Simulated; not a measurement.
# NSr2I, r2SCAN: a self-consistent calculation at fixed positions

Program: an electronic-structure code (development build), plane waves with its own PAW datasets. The cell is a crystal's, with a point defect. It was generated, and needn't be a real material.

## Input

Lengths are in Å, energies in eV and positions fractional. Keys for the starting density, mixing and convergence are left out.

```yaml
crystal:
  lattice:
    - [1.869135, 3.301234, 0.054866]
    - [-1.979267, 3.364819, 0.105838]
    - [-2.040485, 1.321052, 7.973962]
  atoms:
    - { symbol: "N", position: [0.9743, 0.00549, 0.004788] }
    - { symbol: Sr, position: [0.252134, 0.465018, 0.827159] }
    - { symbol: Sr, position: [0.717019, 0.555723, 0.182125] }
    - { symbol: I, position: [0.499525, 0.994938, 0.502381] }
kpoints:
  mp_grid: { grid: [6, 6, 3], shift: [0.0, 0.5, 0.5] }
magnetization:
  spin_polarized: false
scf:
  occupations: { method: fermi_dirac }
  lower_state_search: "off"
hamiltonian:
  pseudopotentials: { kind: paw }
  xc: r2scan
basis:
  ecutwfc: 500
```

## Result

- Free energy: -15028.0493 eV per cell, -3757.0123 eV per atom (its zero depends on the PAW datasets)
- Energy extrapolated to zero smearing: -15028.0493 eV per cell
- Valence electrons: 42
- k-points at the start of the run: 54
- Spin: not polarised

Electrons near each atom are the smooth valence density's integral over a sphere (radii in Å: N 1.02, Sr 1.40, I 1.40). The spheres may overlap, only waves up to 11 Å⁻¹ are summed, and the values aren't ionic charges.

| Atom | Electrons |
|---|---|
| N 1 | 4.71 |
| Sr 2 | 8.12 |
| Sr 3 | 8.13 |
| I 4 | 15.23 |

Long-wave Fourier components of the smooth valence density, as its integral over the cell times exp(-iG·r), in electrons:

| h k l | d, Å | Re | Im |
|---|---|---|---|
| 0 0 1 | 7.913 | -3.01 | -0.14 |
| 0 0 2 | 3.957 | 9.40 | -0.20 |
| 0 1 1 | 3.365 | -8.96 | -0.28 |
| 1 1 0 | 3.276 | -8.80 | 0.06 |
| 1 0 0 | 3.255 | -8.14 | 0.49 |
| 1 1 1 | 3.244 | 4.87 | 0.56 |
| 0 1 0 | 3.211 | 4.87 | 0.84 |
| 1 0 -1 | 3.164 | 5.02 | -0.28 |
| 0 1 2 | 2.994 | 21.3 | -1.25 |
| 1 0 1 | 2.876 | 20.7 | 0.86 |
| 1 1 -1 | 2.848 | 20.1 | 1.46 |
| 1 1 2 | 2.787 | -11.9 | 0.32 |
| 1 0 -2 | 2.699 | -11.8 | -0.51 |
| 0 1 -1 | 2.696 | -11.4 | -0.25 |

This state isn't known to be the ground state.
